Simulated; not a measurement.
# S4P4, r2SCAN: a self-consistent calculation at fixed positions

Program: an electronic-structure code (development build), plane waves with its own PAW datasets. The cell is disordered. It was generated, and needn't be a real material.

## Input

Lengths are in Å, energies in eV and positions fractional. Keys for the starting density, mixing and convergence are left out.

```yaml
crystal:
  lattice:
    - [5.689193, -0.154853, -0.207382]
    - [-0.511061, 4.682616, -0.876923]
    - [0.145787, 0.319386, 6.22849]
  atoms:
    - { symbol: S, position: [0.838908, 0.820934, 0.767568] }
    - { symbol: S, position: [0.383114, 0.741666, 0.474939] }
    - { symbol: S, position: [0.843051, 0.372464, 0.007304] }
    - { symbol: S, position: [0.781401, 0.902232, 0.227906] }
    - { symbol: P, position: [0.295114, 0.284498, 0.143061] }
    - { symbol: P, position: [0.38072, 0.758958, 0.924065] }
    - { symbol: P, position: [0.125406, 0.204172, 0.553196] }
    - { symbol: P, position: [0.640257, 0.283293, 0.567419] }
kpoints:
  mp_grid: { grid: [3, 4, 3], shift: [0.0, 0.5, 0.0] }
magnetization:
  spin_polarized: false
scf:
  occupations: { method: fermi_dirac }
  lower_state_search: "off"
hamiltonian:
  pseudopotentials: { kind: paw }
  xc: r2scan
basis:
  ecutwfc: 500
```

## Result

- Free energy: -6650.4925 eV per cell, -831.3116 eV per atom (its zero depends on the PAW datasets)
- Energy extrapolated to zero smearing: -6650.4051 eV per cell
- Valence electrons: 44
- k-points at the start of the run: 18
- Spin: not polarised

Electrons near each atom are the smooth valence density's integral over a sphere (radii in Å: S 1.32, P 1.39). The spheres may overlap, only waves up to 11 Å⁻¹ are summed, and the values aren't ionic charges.

| Atom | Electrons |
|---|---|
| S 1 | 4.98 |
| S 2 | 5.00 |
| S 3 | 4.92 |
| S 4 | 4.92 |
| P 5 | 3.86 |
| P 6 | 3.83 |
| P 7 | 3.87 |
| P 8 | 3.88 |

Long-wave Fourier components of the smooth valence density, as its integral over the cell times exp(-iG·r), in electrons:

| h k l | d, Å | Re | Im |
|---|---|---|---|
| 0 0 1 | 6.178 | -0.08 | 0.60 |
| 1 0 0 | 5.646 | -0.88 | 3.62 |
| 0 1 0 | 4.707 | 1.85 | 1.39 |
| 1 0 -1 | 4.236 | 3.97 | 1.98 |
| 1 0 1 | 4.103 | 1.46 | 4.32 |
| 0 1 -1 | 4.022 | -0.09 | 0.56 |
| 1 -1 0 | 3.871 | 1.73 | 4.96 |
| 0 1 1 | 3.517 | -3.64 | -0.97 |
| 1 -1 1 | 3.424 | 1.31 | -1.88 |
| 1 1 0 | 3.405 | 0.29 | -1.21 |
| 1 -1 -1 | 3.153 | -3.02 | -0.05 |
| 1 1 -1 | 3.145 | -3.45 | -1.50 |
| 0 0 2 | 3.089 | 3.12 | -2.19 |
| 1 1 1 | 2.842 | -0.88 | 1.02 |

This state isn't known to be the ground state.
